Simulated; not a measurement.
# Zn, BLYP: a self-consistent calculation at fixed positions

Program: an electronic-structure code (development build), plane waves with its own PAW datasets. The system is an isolated atom, molecule or cluster in a periodic box.

## Input

Lengths are in Å, energies in eV and positions fractional. Keys for the starting density, mixing and convergence are left out.

```yaml
crystal:
  lattice:
    - [8.459712, 0.0, 0.0]
    - [0.0, 9.468376, 0.0]
    - [0.0, 0.0, 9.992212]
  atoms:
    - { symbol: Zn, position: [0.566607, 0.572476, 0.314924] }
kpoints:
  mp_grid: { grid: [1, 1, 1], shift: [0.0, 0.0, 0.0] }
magnetization:
  spin_polarized: false
scf:
  occupations: { method: fermi_dirac }
  lower_state_search: "off"
hamiltonian:
  pseudopotentials: { kind: paw }
  xc: blyp
basis:
  ecutwfc: 420
```

## Result

- Free energy: -3328.1131 eV per cell, -3328.1131 eV per atom (its zero depends on the PAW datasets)
- Energy extrapolated to zero smearing: -3328.1131 eV per cell
- Valence electrons: 12
- k-points at the start of the run: 1
- Spin: not polarised

Electrons near each atom are the smooth valence density's integral over a sphere (radii in Å: Zn 1.40). The spheres may overlap, only waves up to 11 Å⁻¹ are summed, and the values aren't ionic charges.

| Atom | Electrons |
|---|---|
| Zn 1 | 10.83 |

Long-wave Fourier components of the smooth valence density, as its integral over the cell times exp(-iG·r), in electrons:

| h k l | d, Å | Re | Im |
|---|---|---|---|
| 0 0 1 | 9.992 | -4.57 | -10.6 |
| 0 1 0 | 9.468 | -10.3 | 5.04 |
| 1 0 0 | 8.460 | -10.4 | 4.60 |
| 0 1 1 | 6.873 | 8.38 | 7.17 |
| 0 1 -1 | 6.873 | -0.52 | -11.0 |
| 1 0 1 | 6.457 | 8.03 | 7.39 |
| 1 0 -1 | 6.457 | -0.12 | -10.9 |
| 1 1 0 | 6.309 | 6.98 | -8.33 |
| 1 -1 0 | 6.309 | 10.9 | 0.40 |
| 1 1 1 | 5.334 | -10.1 | -2.99 |
| 1 1 -1 | 5.334 | 4.71 | 9.37 |
| 1 -1 1 | 5.334 | -3.80 | -9.78 |
| 1 -1 -1 | 5.334 | -4.51 | 9.47 |
| 0 0 2 | 4.996 | -7.07 | 7.52 |

This state isn't known to be the ground state.
